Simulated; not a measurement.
# In2Fe2O6, r2SCAN: a self-consistent calculation at fixed positions

Program: an electronic-structure code (development build), plane waves with its own PAW datasets. The cell is strained, with displaced atoms. It was generated, and needn't be a real material.

## Input

Lengths are in Å, energies in eV and positions fractional. Keys for the starting density, mixing and convergence are left out.

```yaml
crystal:
  lattice:
    - [3.388605, 0.007463, 0.007042]
    - [-1.68784, 2.929454, 0.004964]
    - [0.025769, 0.035854, 12.384246]
  atoms:
    - { symbol: In, position: [0.081932, 0.095299, 0.993365] }
    - { symbol: In, position: [0.993396, 0.005077, 0.518988] }
    - { symbol: Fe, position: [0.695776, 0.357601, 0.256764] }
    - { symbol: Fe, position: [0.305703, 0.577871, 0.733517] }
    - { symbol: O, position: [0.758986, 0.390153, 0.061147] }
    - { symbol: O, position: [0.320249, 0.608819, 0.591766] }
    - { symbol: O, position: [0.659083, 0.29766, 0.419731] }
    - { symbol: O, position: [0.351395, 0.736267, 0.914152] }
    - { symbol: O, position: [0.9435, 0.005962, 0.255249] }
    - { symbol: O, position: [0.065403, 0.993975, 0.75244] }
kpoints:
  mp_grid: { grid: [6, 6, 2], shift: [0.5, 0.0, 0.0] }
magnetization:
  spin_polarized: false
scf:
  occupations: { method: fermi_dirac }
  lower_state_search: "off"
hamiltonian:
  pseudopotentials: { kind: paw }
  xc: r2scan
basis:
  ecutwfc: 500
```

## Result

- Free energy: -23601.5076 eV per cell, -2360.1508 eV per atom (its zero depends on the PAW datasets)
- Energy extrapolated to zero smearing: -23601.3588 eV per cell
- Valence electrons: 94
- k-points at the start of the run: 36
- Spin: not polarised

Electrons near each atom are the smooth valence density's integral over a sphere (radii in Å: In 1.40, Fe 1.40, O 0.95). The spheres may overlap, only waves up to 11 Å⁻¹ are summed, and the values aren't ionic charges.

| Atom | Electrons |
|---|---|
| In 1 | 11.74 |
| In 2 | 11.55 |
| Fe 3 | 15.97 |
| Fe 4 | 16.61 |
| O 5 | 5.70 |
| O 6 | 5.85 |
| O 7 | 5.63 |
| O 8 | 5.68 |
| O 9 | 5.66 |
| O 10 | 5.67 |

Long-wave Fourier components of the smooth valence density, as its integral over the cell times exp(-iG·r), in electrons:

| h k l | d, Å | Re | Im |
|---|---|---|---|
| 0 0 1 | 12.384 | -1.80 | 3.11 |
| 0 0 2 | 6.192 | -5.93 | -2.10 |
| 0 0 3 | 4.128 | 8.81 | 5.20 |
| 0 0 4 | 3.096 | 37.7 | -0.44 |
| 1 0 0 | 2.940 | 7.74 | -2.93 |
| 0 1 0 | 2.933 | -3.21 | -7.64 |
| 1 -1 0 | 2.929 | 5.00 | 3.10 |
| 1 0 1 | 2.865 | 32.6 | -2.50 |
| 0 1 1 | 2.858 | -20.1 | -3.41 |
| 1 0 -1 | 2.856 | -30.1 | -1.76 |
| 1 -1 1 | 2.850 | -25.2 | 3.70 |
| 0 1 -1 | 2.850 | 21.2 | 0.37 |
| 1 -1 -1 | 2.850 | 21.5 | -7.42 |
| 1 0 2 | 2.662 | 5.78 | -4.23 |

This state isn't known to be the ground state.
